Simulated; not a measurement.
# Cs2Cl6ReB2Ir3Er, r2SCAN: a self-consistent calculation at fixed positions

Program: an electronic-structure code (development build), plane waves with its own PAW datasets. The cell is a stack of two films. It was generated, and needn't be a real material.

## Input

Lengths are in Å, energies in eV and positions fractional. Keys for the starting density, mixing and convergence are left out.

```yaml
crystal:
  lattice:
    - [6.284804, -0.029822, -0.029804]
    - [-3.168241, 5.481731, 0.06655]
    - [-0.052006, 0.104014, 10.668911]
  atoms:
    - { symbol: Cs, position: [0.370203, 0.499342, 0.535099] }
    - { symbol: Cs, position: [0.084277, 0.864909, 0.172417] }
    - { symbol: Cl, position: [0.04226, 0.352819, 0.185716] }
    - { symbol: Cl, position: [0.86251, 0.481813, 0.532595] }
    - { symbol: Cl, position: [0.455889, 0.043304, 0.509575] }
    - { symbol: Cl, position: [0.573523, 0.854574, 0.212147] }
    - { symbol: Cl, position: [0.803682, 0.974358, 0.491184] }
    - { symbol: Cl, position: [0.562525, 0.353905, 0.202262] }
    - { symbol: Re, position: [0.71437, 0.171315, 0.332355] }
    - { symbol: B, position: [0.676527, 0.895702, 0.794937] }
    - { symbol: B, position: [0.319324, 0.192729, 0.804215] }
    - { symbol: Ir, position: [0.964077, 0.026267, 0.89875] }
    - { symbol: Ir, position: [0.49143, 0.023389, 0.909668] }
    - { symbol: Ir, position: [0.468348, 0.541626, 0.910687] }
    - { symbol: Er, position: [0.97246, 0.534241, 0.830175] }
kpoints:
  mp_grid: { grid: [4, 4, 2], shift: [0.0, 0.5, 0.0] }
magnetization:
  spin_polarized: false
scf:
  occupations: { method: fermi_dirac }
  lower_state_search: standard
hamiltonian:
  pseudopotentials: { kind: paw }
  xc: r2scan
basis:
  ecutwfc: 500
```

## Result

- Free energy: -77013.2278 eV per cell, -5134.2152 eV per atom (its zero depends on the PAW datasets)
- Energy extrapolated to zero smearing: -77012.8441 eV per cell
- Valence electrons: 154
- k-points at the start of the run: 16
- Spin: not polarised

Electrons near each atom are the smooth valence density's integral over a sphere (radii in Å: Cs 1.40, Cl 1.28, Re 1.40, B 1.15, Ir 1.40, Er 1.40). The spheres may overlap, only waves up to 11 Å⁻¹ are summed, and the values aren't ionic charges.

| Atom | Electrons |
|---|---|
| Cs 1 | 6.75 |
| Cs 2 | 6.75 |
| Cl 3 | 6.29 |
| Cl 4 | 6.26 |
| Cl 5 | 6.37 |
| Cl 6 | 6.39 |
| Cl 7 | 6.39 |
| Cl 8 | 6.34 |
| Re 9 | 13.82 |
| B 10 | 2.89 |
| B 11 | 2.57 |
| Ir 12 | 16.02 |
| Ir 13 | 15.84 |
| Ir 14 | 15.71 |
| Er 15 | 19.75 |

Long-wave Fourier components of the smooth valence density, as its integral over the cell times exp(-iG·r), in electrons:

| h k l | d, Å | Re | Im |
|---|---|---|---|
| 0 0 1 | 10.667 | 27.5 | 15.5 |
| 1 -1 0 | 5.470 | -17.5 | 7.60 |
| 0 1 0 | 5.466 | 4.52 | -9.42 |
| 1 0 0 | 5.426 | -4.19 | 18.3 |
| 0 0 2 | 5.333 | 1.55 | 48.4 |
| 1 -1 -1 | 4.903 | 5.94 | -4.87 |
| 0 1 1 | 4.903 | -9.84 | -5.04 |
| 1 0 1 | 4.839 | 10.5 | 0.32 |
| 1 0 -1 | 4.834 | -5.31 | -18.0 |
| 1 -1 1 | 4.833 | 12.5 | 2.99 |
| 0 1 -1 | 4.827 | 12.0 | 19.5 |
| 0 1 2 | 3.854 | 13.6 | 9.65 |
| 1 -1 -2 | 3.853 | 19.2 | 14.3 |
| 1 0 2 | 3.806 | -25.6 | -5.72 |

This state isn't known to be the ground state.
